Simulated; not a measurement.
# V2IO2, a composed functional: a self-consistent calculation at fixed positions

Program: an electronic-structure code (development build), plane waves with its own PAW datasets. The cell is a known structure type with other elements put in, then strained and with its atoms displaced. It was generated, and needn't be a real material.

## Input

Lengths are in Å, energies in eV and positions fractional. Keys for the starting density, mixing and convergence are left out.

```yaml
crystal:
  lattice:
    - [0.012025, 3.793491, -0.025139]
    - [3.804287, 0.012025, 0.036016]
    - [1.846838, 1.945558, -6.46921]
  atoms:
    - { symbol: V, position: [0.343871, 0.335621, 0.323193], spin: 2.0 }
    - { symbol: V, position: [0.659844, 0.666559, 0.682562], spin: 2.0 }
    - { symbol: I, position: [0.999451, 0.002838, 0.999131], spin: 0.0 }
    - { symbol: O, position: [0.266905, 0.737299, 0.497861], spin: 0.0 }
    - { symbol: O, position: [0.768704, 0.252708, 0.501269], spin: 0.0 }
kpoints:
  mp_grid: { grid: [5, 5, 3], shift: [0, 0, 0] }
magnetization:
  spin_polarized: true
scf:
  occupations: { method: fermi_dirac, width: 0.068 }
hamiltonian:
  pseudopotentials: { kind: paw }
  xc:
    exchange: pbe
    correlation: pbe
    exx: { coeff: 0.358, omega: 0.185 }
basis:
  ecutwfc: 420
```

## Result

- Free energy: -14477.5431 eV per cell, -2895.5086 eV per atom (its zero depends on the PAW datasets)
- Energy extrapolated to zero smearing: -14477.5430 eV per cell
- Valence electrons: 55
- k-points at the start of the run: 38
- Spin: collinear
- Total spin moment of the cell: about 5.0 μB

Electrons near each atom are the smooth valence density's integral over a sphere (radii in Å: V 1.40, I 1.40, O 0.95). The spheres may overlap, only waves up to 11 Å⁻¹ are summed, and the values aren't ionic charges. The spin moments are the program's own, from other spheres that don't overlap.

| Atom | Electrons | Spin moment, μB |
|---|---|---|
| V 1 | 11.54 | 1.82 |
| V 2 | 11.70 | 2.32 |
| I 3 | 15.13 | 0.01 |
| O 4 | 5.64 | -0.07 |
| O 5 | 5.63 | -0.11 |

Long-wave Fourier components of the smooth valence density, as its integral over the cell times exp(-iG·r), in electrons:

| h k l | d, Å | Re | Im |
|---|---|---|---|
| 0 0 1 | 6.473 | -6.48 | 0.33 |
| 0 1 0 | 3.668 | 1.94 | 0.06 |
| 1 0 1 | 3.653 | 1.99 | 0.26 |
| 0 1 1 | 3.631 | 1.95 | -0.08 |
| 1 0 0 | 3.627 | 1.77 | 0.30 |
| 0 0 2 | 3.237 | 9.54 | 0.53 |
| 0 1 -1 | 2.881 | 26.0 | 0.03 |
| 1 0 2 | 2.868 | 25.8 | -0.69 |
| 1 0 -1 | 2.830 | 25.3 | 0.12 |
| 0 1 2 | 2.827 | 24.6 | -0.84 |
| 1 1 1 | 2.695 | 16.1 | 0.02 |
| 1 -1 0 | 2.677 | 16.0 | 1.35 |
| 1 -1 1 | 2.494 | 9.38 | -0.56 |
| 1 1 0 | 2.491 | 9.80 | -0.79 |

This state isn't known to be the ground state.
